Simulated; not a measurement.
# Y2Se6Ag2Ba2, PBEsol: a self-consistent calculation at fixed positions

Program: an electronic-structure code (development build), plane waves with its own PAW datasets. The cell is strained, with displaced atoms. It was generated, and needn't be a real material.

## Input

Lengths are in Å, energies in eV and positions fractional. Keys for the starting density, mixing and convergence are left out.

```yaml
crystal:
  lattice:
    - [4.17286, 0.011502, 0.007406]
    - [2.067396, -6.943858, 0.007173]
    - [-0.018581, 0.005262, -10.465384]
  atoms:
    - { symbol: "Y", position: [0.966457, 0.994926, 0.981363] }
    - { symbol: "Y", position: [0.009545, 0.004964, 0.485331] }
    - { symbol: Se, position: [0.609623, 0.724554, 0.954667] }
    - { symbol: Se, position: [0.337404, 0.280085, 0.456122] }
    - { symbol: Se, position: [0.334891, 0.287989, 0.040725] }
    - { symbol: Se, position: [0.650836, 0.743242, 0.536128] }
    - { symbol: Ag, position: [0.535755, 0.928171, 0.764931] }
    - { symbol: Ag, position: [0.46036, 0.083515, 0.244595] }
    - { symbol: Se, position: [0.117075, 0.848755, 0.266094] }
    - { symbol: Se, position: [0.877193, 0.158367, 0.757138] }
    - { symbol: Ba, position: [0.266299, 0.519902, 0.741842] }
    - { symbol: Ba, position: [0.751654, 0.532083, 0.24545] }
kpoints:
  mp_grid: { grid: [5, 3, 2], shift: [0.5, 0.5, 0.5] }
magnetization:
  spin_polarized: false
scf:
  occupations: { method: fermi_dirac }
  lower_state_search: "off"
hamiltonian:
  pseudopotentials: { kind: paw }
  xc: pbesol
basis:
  ecutwfc: 420
```

## Result

- Free energy: -66922.9440 eV per cell, -5576.9120 eV per atom (its zero depends on the PAW datasets)
- Energy extrapolated to zero smearing: -66922.9439 eV per cell
- Valence electrons: 176
- k-points at the start of the run: 15
- Spin: not polarised

Electrons near each atom are the smooth valence density's integral over a sphere (radii in Å: Y 1.40, Se 1.40, Ag 1.40, Ba 1.40). The spheres may overlap, only waves up to 11 Å⁻¹ are summed, and the values aren't ionic charges.

| Atom | Electrons |
|---|---|
| Y 1 | 8.92 |
| Y 2 | 8.97 |
| Se 3 | 15.20 |
| Se 4 | 15.12 |
| Se 5 | 15.07 |
| Se 6 | 15.11 |
| Ag 7 | 18.26 |
| Ag 8 | 18.19 |
| Se 9 | 15.27 |
| Se 10 | 15.23 |
| Ba 11 | 7.35 |
| Ba 12 | 7.38 |

Long-wave Fourier components of the smooth valence density, as its integral over the cell times exp(-iG·r), in electrons:

| h k l | d, Å | Re | Im |
|---|---|---|---|
| 0 0 1 | 10.465 | 1.07 | -0.09 |
| 0 1 0 | 6.949 | 41.1 | 1.48 |
| 0 1 -1 | 5.792 | 5.49 | -2.13 |
| 0 1 1 | 5.787 | -6.94 | -0.14 |
| 0 0 2 | 5.233 | -8.73 | 10.3 |
| 0 1 -2 | 4.182 | -19.9 | -6.67 |
| 0 1 2 | 4.178 | -26.9 | 7.39 |
| 1 0 0 | 4.003 | -27.8 | -2.37 |
| 1 1 0 | 3.990 | -25.4 | 0.20 |
| 1 0 -1 | 3.742 | 20.0 | 2.82 |
| 1 0 1 | 3.735 | -28.9 | -0.51 |
| 1 1 -1 | 3.733 | -11.2 | -4.20 |
| 1 1 1 | 3.724 | 13.1 | 1.67 |
| 0 0 3 | 3.488 | -4.17 | 0.02 |

This state isn't known to be the ground state.
